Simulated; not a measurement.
# LuPb, PBE: a self-consistent calculation at fixed positions

Program: an electronic-structure code (development build), plane waves with its own PAW datasets. The cell is a known structure type with other elements put in, at an estimated volume. It was generated, and needn't be a real material.

## Input

Lengths are in Å, energies in eV and positions fractional. Keys for the starting density, mixing and convergence are left out.

```yaml
crystal:
  lattice:
    - [0.0, 3.050531, 3.050531]
    - [3.050531, 0.0, 3.050531]
    - [3.050531, 3.050531, 0.0]
  atoms:
    - { symbol: Lu, position: [0.0, 0.0, 0.0] }
    - { symbol: Pb, position: [0.5, 0.5, 0.5] }
kpoints:
  mp_grid: { grid: [5, 5, 5], shift: [0.0, 0.0, 0.0] }
magnetization:
  spin_polarized: false
scf:
  occupations: { method: fermi_dirac }
  lower_state_search: "off"
hamiltonian:
  pseudopotentials: { kind: paw }
  xc: pbe
basis:
  ecutwfc: 420
```

## Result

- Free energy: -26639.2399 eV per cell, -13319.6200 eV per atom (its zero depends on the PAW datasets)
- Energy extrapolated to zero smearing: -26639.2147 eV per cell
- Valence electrons: 39
- k-points at the start of the run: 10
- Spin: not polarised

Electrons near each atom are the smooth valence density's integral over a sphere (radii in Å: Lu 1.40, Pb 1.40). The spheres may overlap, only waves up to 11 Å⁻¹ are summed, and the values aren't ionic charges.

| Atom | Electrons |
|---|---|
| Lu 1 | 22.84 |
| Pb 2 | 12.28 |

Long-wave Fourier components of the smooth valence density, as its integral over the cell times exp(-iG·r), in electrons:

| h k l | d, Å | Re | Im |
|---|---|---|---|
| 0 0 1 | 3.522 | 9.89 | 0.00 |
| 0 1 0 | 3.522 | 9.89 | 0.00 |
| 1 0 0 | 3.522 | 9.89 | 0.00 |
| 1 1 1 | 3.522 | 9.89 | 0.00 |
| 0 1 1 | 3.050 | 24.9 | 0.00 |
| 1 0 1 | 3.050 | 24.9 | 0.00 |
| 1 1 0 | 3.050 | 24.9 | 0.00 |
| 1 2 1 | 2.157 | 18.3 | 0.00 |
| 2 1 1 | 2.157 | 18.3 | 0.00 |
| 0 1 -1 | 2.157 | 18.3 | 0.00 |
| 1 0 -1 | 2.157 | 18.3 | 0.00 |
| 1 1 2 | 2.157 | 18.3 | 0.00 |
| 1 -1 0 | 2.157 | 18.3 | 0.00 |
| 0 1 2 | 1.839 | 7.92 | 0.00 |

This state isn't known to be the ground state.
